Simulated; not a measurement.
# AlH3, PBE: a self-consistent calculation at fixed positions

Program: an electronic-structure code (development build), plane waves with its own PAW datasets. The system is an isolated atom, molecule or cluster in a periodic box.

## Input

Lengths are in Å, energies in eV and positions fractional. Keys for the starting density, mixing and convergence are left out.

```yaml
crystal:
  lattice:
    - [13.052143, 0.0, 0.0]
    - [0.0, 13.631431, 0.0]
    - [0.0, 0.0, 14.298994]
  atoms:
    - { symbol: Al, position: [0.480732468, 0.52204363, 0.495259625] }
    - { symbol: H, position: [0.448365717, 0.55641611, 0.591283755] }
    - { symbol: H, position: [0.44776028, 0.571267979, 0.408716245] }
    - { symbol: H, position: [0.55223972, 0.428732021, 0.490506199] }
kpoints:
  mp_grid: { grid: [1, 1, 1], shift: [0.0, 0.0, 0.0] }
magnetization:
  spin_polarized: true
scf:
  occupations: { method: fermi_dirac }
hamiltonian:
  pseudopotentials: { kind: paw }
  xc: pbe
total_charge: -1
basis:
  ecutwfc: 420
```

## Result

- Free energy: -585.2430 eV per cell, -146.3108 eV per atom (its zero depends on the PAW datasets)
- Energy extrapolated to zero smearing: -585.1681 eV per cell
- Valence electrons: 7
- k-points at the start of the run: 1
- Spin: collinear, with every site's spin moment under 0.01 μB

Electrons near each atom are the smooth valence density's integral over a sphere (radii in Å: Al 1.40, H 0.66). The spheres may overlap, only waves up to 11 Å⁻¹ are summed, and the values aren't ionic charges.

| Atom | Electrons |
|---|---|
| Al 1 | 2.54 |
| H 2 | 0.71 |
| H 3 | 0.73 |
| H 4 | 0.69 |

Long-wave Fourier components of the smooth valence density, as its integral over the cell times exp(-iG·r), in electrons:

| h k l | d, Å | Re | Im |
|---|---|---|---|
| 0 0 1 | 14.299 | -5.84 | -0.15 |
| 0 1 0 | 13.631 | -5.85 | 0.77 |
| 1 0 0 | 13.052 | -5.94 | -0.69 |
| 0 1 1 | 9.866 | 5.35 | -0.48 |
| 0 1 -1 | 9.866 | 5.29 | -0.70 |
| 1 0 1 | 9.640 | 5.39 | 0.67 |
| 1 0 -1 | 9.640 | 5.38 | 0.40 |
| 1 1 0 | 9.427 | 5.82 | -0.08 |
| 1 -1 0 | 9.427 | 4.94 | 1.36 |
| 1 1 1 | 7.871 | -5.22 | -0.08 |
| 1 1 -1 | 7.871 | -5.14 | 0.17 |
| 1 -1 1 | 7.871 | -4.39 | -1.11 |
| 1 -1 -1 | 7.871 | -4.41 | -0.97 |
| 0 0 2 | 7.149 | 4.16 | 0.26 |

This state isn't known to be the ground state.
